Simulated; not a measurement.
# Y6Al2F6, a composed functional: a self-consistent calculation at fixed positions

Program: an electronic-structure code (development build), plane waves with its own PAW datasets. The cell is a known structure type with other elements put in, then strained and with its atoms displaced. It was generated, and needn't be a real material.

## Input

Lengths are in Å, energies in eV and positions fractional. Keys for the starting density, mixing and convergence are left out.

```yaml
crystal:
  lattice:
    - [7.005734, 0.013249, -0.008912]
    - [0.006722, 3.555055, 0.007171]
    - [-0.012633, 0.020034, 9.888573]
  atoms:
    - { symbol: "Y", position: [0.4867, 0.508389, 0.205728] }
    - { symbol: "Y", position: [0.011229, 0.488157, 0.205394] }
    - { symbol: "Y", position: [0.978418, 0.49815, 0.801198] }
    - { symbol: "Y", position: [0.502089, 0.513561, 0.808119] }
    - { symbol: "Y", position: [0.247531, 0.994847, 0.454505] }
    - { symbol: "Y", position: [0.751051, 0.021457, 0.534132] }
    - { symbol: Al, position: [0.253256, 0.000959, 0.011855] }
    - { symbol: Al, position: [0.741313, 0.962481, 0.002989] }
    - { symbol: F, position: [0.497407, 0.499347, 0.569802] }
    - { symbol: F, position: [0.004678, 0.499204, 0.568494] }
    - { symbol: F, position: [0.998887, 0.513014, 0.435315] }
    - { symbol: F, position: [0.50518, 0.511743, 0.428706] }
    - { symbol: F, position: [0.232804, 0.995606, 0.202986] }
    - { symbol: F, position: [0.750923, 0.036686, 0.792386] }
kpoints:
  mp_grid: { grid: [3, 5, 2], shift: [0.0, 0.0, 0.0] }
magnetization:
  spin_polarized: false
scf:
  occupations: { method: fermi_dirac, width: 0.0702 }
  lower_state_search: "off"
hamiltonian:
  pseudopotentials: { kind: paw }
  xc: { exchange: r2scan, correlation: pbesol }
basis:
  ecutwfc: 500
```

## Result

- Free energy: -29142.0757 eV per cell, -2081.5768 eV per atom (its zero depends on the PAW datasets)
- Energy extrapolated to zero smearing: -29142.0099 eV per cell
- Valence electrons: 114
- k-points at the start of the run: 16
- Spin: not polarised

Electrons near each atom are the smooth valence density's integral over a sphere (radii in Å: Y 1.40, Al 1.40, F 0.96). The spheres may overlap, only waves up to 11 Å⁻¹ are summed, and the values aren't ionic charges.

| Atom | Electrons |
|---|---|
| Y 1 | 9.00 |
| Y 2 | 8.99 |
| Y 3 | 8.95 |
| Y 4 | 8.92 |
| Y 5 | 8.90 |
| Y 6 | 8.86 |
| Al 7 | 2.23 |
| Al 8 | 2.02 |
| F 9 | 7.06 |
| F 10 | 7.20 |
| F 11 | 7.22 |
| F 12 | 7.09 |
| F 13 | 6.85 |
| F 14 | 6.81 |

Long-wave Fourier components of the smooth valence density, as its integral over the cell times exp(-iG·r), in electrons:

| h k l | d, Å | Re | Im |
|---|---|---|---|
| 0 0 1 | 9.889 | -22.9 | -1.22 |
| 1 0 0 | 7.006 | 0.68 | -0.06 |
| 1 0 -1 | 5.723 | 18.2 | 0.17 |
| 1 0 1 | 5.710 | -19.4 | -0.61 |
| 0 0 2 | 4.944 | -2.99 | 1.97 |
| 1 0 -2 | 4.044 | 0.76 | 1.45 |
| 1 0 2 | 4.035 | -1.61 | -0.75 |
| 0 1 0 | 3.555 | -22.9 | -0.38 |
| 2 0 0 | 3.503 | 21.8 | -0.13 |
| 0 1 1 | 3.350 | 8.20 | -0.56 |
| 0 1 -1 | 3.341 | 5.24 | 0.29 |
| 2 0 -1 | 3.304 | -4.17 | 0.58 |
| 2 0 1 | 3.299 | -9.22 | 0.62 |
| 0 0 3 | 3.296 | -39.3 | 0.48 |

This state isn't known to be the ground state.
